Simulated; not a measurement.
# Tl4O8C4, a composed functional: a self-consistent calculation at fixed positions

Program: an electronic-structure code (development build), plane waves with its own PAW datasets. The cell is strained, with displaced atoms. It was generated, and needn't be a real material.

## Input

Lengths are in Å, energies in eV and positions fractional. Keys for the starting density, mixing and convergence are left out.

```yaml
crystal:
  lattice:
    - [6.510753, 0.013314, 0.037381]
    - [0.011756, 5.709287, 0.015276]
    - [-1.013575, 0.015051, 6.461541]
  atoms:
    - { symbol: Tl, position: [0.198685, 0.053946, 0.328898] }
    - { symbol: Tl, position: [0.809666, 0.561595, 0.175792] }
    - { symbol: Tl, position: [0.823092, 0.939277, 0.683465] }
    - { symbol: Tl, position: [0.193145, 0.449512, 0.826597] }
    - { symbol: O, position: [0.233957, 0.926064, 0.924625] }
    - { symbol: O, position: [0.775832, 0.424173, 0.574638] }
    - { symbol: O, position: [0.747827, 0.049308, 0.053285] }
    - { symbol: O, position: [0.214843, 0.553388, 0.442662] }
    - { symbol: O, position: [0.491708, 0.748181, 0.859356] }
    - { symbol: O, position: [0.500679, 0.259939, 0.641681] }
    - { symbol: O, position: [0.499341, 0.265918, 0.15126] }
    - { symbol: O, position: [0.530236, 0.738636, 0.35755] }
    - { symbol: C, position: [0.430477, 0.889313, 0.940231] }
    - { symbol: C, position: [0.574368, 0.371308, 0.531196] }
    - { symbol: C, position: [0.555054, 0.082635, 0.036374] }
    - { symbol: C, position: [0.430936, 0.604791, 0.447164] }
kpoints:
  mp_grid: { grid: [3, 3, 3], shift: [0.0, 0.0, 0.0] }
magnetization:
  spin_polarized: false
scf:
  occupations: { method: tetrahedron }
  lower_state_search: "off"
hamiltonian:
  pseudopotentials: { kind: paw }
  xc: { exchange: { slater: 0.21, b88: 0.79 }, correlation: pbe }
basis:
  ecutwfc: 420
```

## Result

- Free energy: -51080.9702 eV per cell, -3192.5606 eV per atom (its zero depends on the PAW datasets)
- Valence electrons: 116
- k-points at the start of the run: 14
- Spin: not polarised

Electrons near each atom are the smooth valence density's integral over a sphere (radii in Å: Tl 1.40, O 0.95, C 1.06). The spheres may overlap, only waves up to 11 Å⁻¹ are summed, and the values aren't ionic charges.

| Atom | Electrons |
|---|---|
| Tl 1 | 11.14 |
| Tl 2 | 11.16 |
| Tl 3 | 11.15 |
| Tl 4 | 11.17 |
| O 5 | 5.91 |
| O 6 | 5.81 |
| O 7 | 5.92 |
| O 8 | 5.67 |
| O 9 | 6.30 |
| O 10 | 6.18 |
| O 11 | 5.77 |
| O 12 | 6.00 |
| C 13 | 6.61 |
| C 14 | 5.88 |
| C 15 | 5.33 |
| C 16 | 5.12 |

Long-wave Fourier components of the smooth valence density, as its integral over the cell times exp(-iG·r), in electrons:

| h k l | d, Å | Re | Im |
|---|---|---|---|
| 0 0 1 | 6.467 | 0.10 | 1.40 |
| 1 0 0 | 6.438 | -15.8 | 0.01 |
| 0 1 0 | 5.709 | -0.93 | 1.25 |
| 1 0 -1 | 4.947 | -2.50 | -1.57 |
| 0 1 1 | 4.291 | 10.5 | 3.61 |
| 1 1 0 | 4.282 | -2.15 | 1.24 |
| 0 1 -1 | 4.269 | 11.1 | 1.27 |
| 1 -1 0 | 4.261 | 1.51 | -1.09 |
| 1 0 1 | 4.256 | -0.42 | 1.36 |
| 1 -1 -1 | 3.739 | 7.77 | 3.62 |
| 1 1 -1 | 3.738 | 7.48 | -2.32 |
| 1 1 1 | 3.423 | -25.9 | 2.84 |
| 1 -1 1 | 3.401 | -26.7 | -0.09 |
| 0 0 2 | 3.234 | -1.73 | 2.29 |

This state isn't known to be the ground state.
